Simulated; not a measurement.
# Se8Cu2TmKEr4, r2SCAN: a self-consistent calculation at fixed positions

Program: an electronic-structure code (development build), plane waves with its own PAW datasets. The cell is a crystal's, with a point defect. It was generated, and needn't be a real material.

## Input

Lengths are in Å, energies in eV and positions fractional. Keys for the starting density, mixing and convergence are left out.

```yaml
crystal:
  lattice:
    - [3.961571, -0.088481, 0.006004]
    - [2.130557, -7.020191, -0.081329]
    - [-0.02092, -0.173594, -14.309907]
  atoms:
    - { symbol: Se, position: [0.473162, 0.120652, 0.74212] }
    - { symbol: Se, position: [0.563721, 0.86554, 0.25881] }
    - { symbol: Cu, position: [0.843912, 0.306054, 0.748728] }
    - { symbol: Cu, position: [0.149417, 0.672744, 0.248717] }
    - { symbol: Tm, position: [0.149457, 0.766181, 0.752382] }
    - { symbol: K, position: [0.907746, 0.211155, 0.251089] }
    - { symbol: Se, position: [0.735062, 0.520386, 0.878869] }
    - { symbol: Se, position: [0.232928, 0.457637, 0.388886] }
    - { symbol: Se, position: [0.271323, 0.498642, 0.108852] }
    - { symbol: Se, position: [0.770751, 0.511802, 0.607376] }
    - { symbol: Se, position: [0.988157, 0.992796, 0.992701] }
    - { symbol: Se, position: [0.990357, 0.971935, 0.503813] }
    - { symbol: Er, position: [0.625322, 0.711341, 0.065997] }
    - { symbol: Er, position: [0.368056, 0.268914, 0.568023] }
    - { symbol: Er, position: [0.387784, 0.271978, 0.932738] }
    - { symbol: Er, position: [0.622046, 0.713284, 0.443818] }
kpoints:
  mp_grid: { grid: [5, 3, 2], shift: [0.5, 0.5, 0.5] }
magnetization:
  spin_polarized: false
scf:
  occupations: { method: fermi_dirac, width: 0.1059 }
  lower_state_search: standard
hamiltonian:
  pseudopotentials: { kind: paw }
  xc: r2scan
total_charge: -1
basis:
  ecutwfc: 500
```

## Result

- Free energy: -119954.2778 eV per cell, -7497.1424 eV per atom (its zero depends on the PAW datasets)
- Energy extrapolated to zero smearing: -119953.3090 eV per cell
- Valence electrons: 287
- k-points at the start of the run: 15
- Spin: not polarised

Electrons near each atom are the smooth valence density's integral over a sphere (radii in Å: Se 1.40, Cu 1.40, Tm 1.40, K 1.40, Er 1.40). The spheres may overlap, only waves up to 11 Å⁻¹ are summed, and the values aren't ionic charges.

| Atom | Electrons |
|---|---|
| Se 1 | 15.34 |
| Se 2 | 15.27 |
| Cu 3 | 18.79 |
| Cu 4 | 18.73 |
| Tm 5 | 20.76 |
| K 6 | 7.86 |
| Se 7 | 15.29 |
| Se 8 | 15.27 |
| Se 9 | 15.42 |
| Se 10 | 15.36 |
| Se 11 | 15.17 |
| Se 12 | 15.16 |
| Er 13 | 20.15 |
| Er 14 | 20.12 |
| Er 15 | 20.06 |
| Er 16 | 20.04 |

Long-wave Fourier components of the smooth valence density, as its integral over the cell times exp(-iG·r), in electrons:

| h k l | d, Å | Re | Im |
|---|---|---|---|
| 0 0 1 | 14.307 | -2.61 | 17.0 |
| 0 0 2 | 7.153 | 0.11 | -0.46 |
| 0 1 0 | 6.969 | -33.5 | 14.6 |
| 0 1 1 | 6.326 | 50.1 | 6.41 |
| 0 1 -1 | 6.206 | -51.8 | -3.42 |
| 0 1 2 | 5.054 | 2.01 | -6.77 |
| 0 1 -2 | 4.932 | -1.19 | -9.50 |
| 0 0 3 | 4.769 | -1.80 | -9.10 |
| 0 1 3 | 3.981 | 38.7 | -4.62 |
| 0 1 -3 | 3.892 | -26.8 | -12.0 |
| 1 1 0 | 3.853 | -3.65 | 9.86 |
| 1 0 0 | 3.765 | -12.2 | -5.84 |
| 1 1 1 | 3.723 | 21.4 | 15.0 |
| 1 1 -1 | 3.717 | -2.01 | -11.4 |

This state isn't known to be the ground state.
